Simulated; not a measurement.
# Tl2HgSnFe4, LDA with spin-orbit coupling: a self-consistent calculation at fixed positions

Program: an electronic-structure code (development build), plane waves with its own PAW datasets. The cell is a known structure type with other elements put in, at an estimated volume. It was generated, and needn't be a real material.

## Input

Lengths are in Å, energies in eV and positions fractional. Keys for the starting density, mixing and convergence are left out.

```yaml
crystal:
  lattice:
    - [-3.619154, 3.619154, 3.084707]
    - [3.619154, -3.619154, 3.084707]
    - [3.619154, 3.619154, -3.084707]
  atoms:
    - { symbol: Tl, position: [0.5, 0.0, 0.5] }
    - { symbol: Tl, position: [0.0, 0.5, 0.5] }
    - { symbol: Hg, position: [0.5, 0.5, 0.0] }
    - { symbol: Sn, position: [0.0, 0.0, 0.0] }
    - { symbol: Fe, position: [0.42321, 0.42321, 0.36514] }
    - { symbol: Fe, position: [0.57679, 0.94193, 0.0] }
    - { symbol: Fe, position: [0.05807, 0.05807, 0.63486] }
    - { symbol: Fe, position: [0.94193, 0.57679, 0.0] }
kpoints:
  mp_grid: { grid: [4, 4, 4], shift: [0.0, 0.0, 0.0] }
magnetization:
  noncollinear: true
  spin_orbit: true
scf:
  occupations: { method: methfessel_paxton, width: 0.024 }
hamiltonian:
  pseudopotentials: { kind: paw_fr }
  xc: lda
basis:
  ecutwfc: 420
```

## Result

- Free energy: -59474.0556 eV per cell, -7434.2569 eV per atom (its zero depends on the PAW datasets)
- Energy extrapolated to zero smearing: -59474.0556 eV per cell
- Valence electrons: 124
- k-points at the start of the run: 13
- Spin: spinor wavefunctions, with every site's spin moment under 0.01 μB

Electrons near each atom are the smooth valence density's integral over a sphere (radii in Å: Tl 1.40, Hg 1.40, Sn 1.40, Fe 1.40). The spheres may overlap, only waves up to 11 Å⁻¹ are summed, and the values aren't ionic charges.

| Atom | Electrons |
|---|---|
| Tl 1 | 11.31 |
| Tl 2 | 11.31 |
| Hg 3 | 18.87 |
| Sn 4 | 12.69 |
| Fe 5 | 15.45 |
| Fe 6 | 15.45 |
| Fe 7 | 15.45 |
| Fe 8 | 15.45 |

Long-wave Fourier components of the smooth valence density, as its integral over the cell times exp(-iG·r), in electrons:

| h k l | d, Å | Re | Im |
|---|---|---|---|
| 0 0 1 | 5.118 | 17.2 | 0.00 |
| 1 -1 0 | 5.118 | 17.2 | 0.00 |
| 0 1 0 | 4.695 | -3.97 | 0.00 |
| 0 1 -1 | 4.695 | -3.97 | 0.00 |
| 1 0 0 | 4.695 | -3.97 | 0.00 |
| 1 0 -1 | 4.695 | -3.97 | 0.00 |
| 1 -1 1 | 3.619 | 7.02 | 0.00 |
| 1 -1 -1 | 3.619 | 7.02 | 0.00 |
| 1 1 -1 | 3.085 | -10.8 | 0.00 |
| 0 1 1 | 2.866 | -4.83 | 30.5 |
| 0 1 -2 | 2.866 | -4.83 | 30.5 |
| 1 0 1 | 2.866 | -4.83 | 30.5 |
| 1 0 -2 | 2.866 | -4.83 | 30.5 |
| 1 -2 0 | 2.866 | -4.83 | 30.5 |

This state isn't known to be the ground state.
